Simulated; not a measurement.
# MoBa, PBEsol: a self-consistent calculation at fixed positions

Program: an electronic-structure code (development build), plane waves with its own PAW datasets. The system is an isolated atom, molecule or cluster in a periodic box.

## Input

Lengths are in Å, energies in eV and positions fractional. Keys for the starting density, mixing and convergence are left out.

```yaml
crystal:
  lattice:
    - [15.520059, 0.0, 0.0]
    - [0.0, 10.240766, 0.0]
    - [0.0, 0.0, 9.630665]
  atoms:
    - { symbol: Mo, position: [0.542157, 0.934471, 0.89607] }
    - { symbol: Ba, position: [0.83271, 0.944335, 0.801243] }
kpoints:
  mp_grid: { grid: [1, 1, 1], shift: [0.0, 0.0, 0.0] }
magnetization:
  spin_polarized: false
scf:
  occupations: { method: fermi_dirac }
  lower_state_search: "off"
hamiltonian:
  pseudopotentials: { kind: paw }
  xc: pbesol
basis:
  ecutwfc: 420
```

## Result

- Free energy: -10748.0801 eV per cell, -5374.0400 eV per atom (its zero depends on the PAW datasets)
- Energy extrapolated to zero smearing: -10747.6671 eV per cell
- Valence electrons: 24
- k-points at the start of the run: 1
- Spin: not polarised

Electrons near each atom are the smooth valence density's integral over a sphere (radii in Å: Mo 1.40, Ba 1.40). The spheres may overlap, only waves up to 11 Å⁻¹ are summed, and the values aren't ionic charges.

| Atom | Electrons |
|---|---|
| Mo 1 | 12.08 |
| Ba 2 | 7.22 |

Long-wave Fourier components of the smooth valence density, as its integral over the cell times exp(-iG·r), in electrons:

| h k l | d, Å | Re | Im |
|---|---|---|---|
| 1 0 0 | 15.520 | -8.80 | 11.7 |
| 0 1 0 | 10.241 | 20.3 | 8.27 |
| 0 0 1 | 9.631 | 13.2 | 16.0 |
| 1 1 0 | 8.548 | -11.5 | 6.23 |
| 1 -1 0 | 8.548 | -3.82 | 13.4 |
| 1 0 1 | 8.183 | -17.3 | 1.18 |
| 1 0 -1 | 8.183 | 0.15 | 8.71 |
| 2 0 0 | 7.760 | 6.88 | 0.22 |
| 0 1 1 | 7.016 | 5.79 | 18.4 |
| 0 1 -1 | 7.016 | 16.7 | -8.90 |
| 1 1 1 | 6.393 | -14.8 | -5.21 |
| 1 1 -1 | 6.393 | -3.36 | 7.06 |
| 1 -1 1 | 6.393 | -14.8 | 7.06 |
| 1 -1 -1 | 6.393 | 3.40 | 7.99 |

This state isn't known to be the ground state.
